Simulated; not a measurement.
# La2Ge4B2Li, PBEsol: a self-consistent calculation at fixed positions

Program: an electronic-structure code (development build), plane waves with its own PAW datasets. The cell is a known structure type with other elements put in, then strained and with its atoms displaced. It was generated, and needn't be a real material.

## Input

Lengths are in Å, energies in eV and positions fractional. Keys for the starting density, mixing and convergence are left out.

```yaml
crystal:
  lattice:
    - [4.151047, 0.001859, -0.034147]
    - [2.070801, -10.540098, -0.047567]
    - [0.035994, -0.012652, -4.235045]
  atoms:
    - { symbol: La, position: [0.168695, 0.66589, 0.00292] }
    - { symbol: La, position: [0.852845, 0.333026, 0.008404] }
    - { symbol: Ge, position: [0.045198, 0.900968, 0.459701] }
    - { symbol: Ge, position: [0.942978, 0.108518, 0.509605] }
    - { symbol: Ge, position: [0.419024, 0.114216, 0.988414] }
    - { symbol: Ge, position: [0.607723, 0.898109, 0.990685] }
    - { symbol: B, position: [0.265523, 0.424774, 0.516153] }
    - { symbol: B, position: [0.711721, 0.580873, 0.534354] }
    - { symbol: Li, position: [0.999867, 0.000277, 0.998664] }
kpoints:
  mp_grid: { grid: [5, 2, 4], shift: [0.5, 0.0, 0.5] }
magnetization:
  spin_polarized: false
scf:
  occupations: { method: fermi_dirac }
  lower_state_search: "off"
hamiltonian:
  pseudopotentials: { kind: paw }
  xc: pbesol
basis:
  ecutwfc: 420
```

## Result

- Free energy: -29841.6132 eV per cell, -3315.7348 eV per atom (its zero depends on the PAW datasets)
- Energy extrapolated to zero smearing: -29841.5185 eV per cell
- Valence electrons: 87
- k-points at the start of the run: 20
- Spin: not polarised

Electrons near each atom are the smooth valence density's integral over a sphere (radii in Å: La 1.40, Ge 1.40, B 1.15, Li 1.40). The spheres may overlap, only waves up to 11 Å⁻¹ are summed, and the values aren't ionic charges.

| Atom | Electrons |
|---|---|
| La 1 | 8.16 |
| La 2 | 8.19 |
| Ge 3 | 13.15 |
| Ge 4 | 13.12 |
| Ge 5 | 13.06 |
| Ge 6 | 13.09 |
| B 7 | 2.14 |
| B 8 | 2.14 |
| Li 9 | 4.07 |

Long-wave Fourier components of the smooth valence density, as its integral over the cell times exp(-iG·r), in electrons:

| h k l | d, Å | Re | Im |
|---|---|---|---|
| 0 1 0 | 10.541 | 30.3 | -1.41 |
| 0 2 0 | 5.270 | 8.95 | -0.92 |
| 0 0 1 | 4.235 | 11.3 | -0.45 |
| 1 0 0 | 4.073 | 10.9 | 1.85 |
| 1 1 0 | 4.072 | 5.50 | 2.45 |
| 0 1 1 | 3.937 | 1.44 | -0.95 |
| 0 1 -1 | 3.921 | -2.30 | 0.91 |
| 1 -1 0 | 3.575 | -0.38 | 2.04 |
| 1 2 0 | 3.572 | -8.97 | 2.91 |
| 0 3 0 | 3.514 | -5.45 | 1.93 |
| 0 2 1 | 3.311 | -1.70 | 0.30 |
| 0 2 -1 | 3.292 | -8.61 | 0.25 |
| 1 1 1 | 2.961 | -29.8 | -1.09 |
| 1 -2 0 | 2.959 | 9.16 | -0.65 |

This state isn't known to be the ground state.
